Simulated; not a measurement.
# Lu2, r2SCAN: a self-consistent calculation at fixed positions

Program: an electronic-structure code (development build), plane waves with its own PAW datasets. The cell is a known structure type with other elements put in, at an estimated volume. It was generated, and needn't be a real material.

## Input

Lengths are in Å, energies in eV and positions fractional. Keys for the starting density, mixing and convergence are left out.

```yaml
crystal:
  lattice:
    - [1.84841215, 3.16642993, -0.03862986]
    - [-1.8611917, 3.17380808, -0.04072995]
    - [0.00333164, -0.07268844, 5.78236543]
  atoms:
    - { symbol: Lu, position: [0.260017, 0.424889, 0.280999] }
    - { symbol: Lu, position: [0.638786, 0.734468, 0.773156] }
kpoints:
  mp_grid: { grid: [6, 6, 3], shift: [0.5, 0.5, 0.5] }
magnetization:
  spin_polarized: false
scf:
  occupations: { method: fermi_dirac }
  lower_state_search: "off"
hamiltonian:
  pseudopotentials: { kind: paw }
  xc: r2scan
basis:
  ecutwfc: 500
```

## Result

- Free energy: -29487.2438 eV per cell, -14743.6219 eV per atom (its zero depends on the PAW datasets)
- Energy extrapolated to zero smearing: -29487.1852 eV per cell
- Valence electrons: 50
- k-points at the start of the run: 54
- Spin: not polarised

Electrons near each atom are the smooth valence density's integral over a sphere (radii in Å: Lu 1.40). The spheres may overlap, only waves up to 11 Å⁻¹ are summed, and the values aren't ionic charges.

| Atom | Electrons |
|---|---|
| Lu 1 | 22.70 |
| Lu 2 | 22.70 |

Long-wave Fourier components of the smooth valence density, as its integral over the cell times exp(-iG·r), in electrons:

| h k l | d, Å | Re | Im |
|---|---|---|---|
| 0 0 1 | 5.781 | -1.08 | 0.19 |
| 0 1 0 | 3.207 | -17.5 | 9.58 |
| 1 0 0 | 3.196 | -12.5 | -4.12 |
| 1 1 0 | 3.169 | -19.3 | 3.57 |
| 0 0 2 | 2.890 | -31.4 | 11.1 |
| 0 1 -1 | 2.821 | 26.2 | -8.98 |
| 1 0 -1 | 2.811 | 27.2 | 14.4 |
| 1 1 -1 | 2.809 | -26.8 | 0.34 |
| 0 1 1 | 2.788 | -20.8 | 16.5 |
| 1 0 1 | 2.783 | -29.7 | -4.42 |
| 1 1 1 | 2.750 | 25.7 | -9.45 |
| 1 1 -2 | 2.163 | 16.1 | 2.57 |
| 0 1 -2 | 2.162 | 14.1 | -2.28 |
| 1 0 -2 | 2.156 | 7.05 | 5.45 |

This state isn't known to be the ground state.
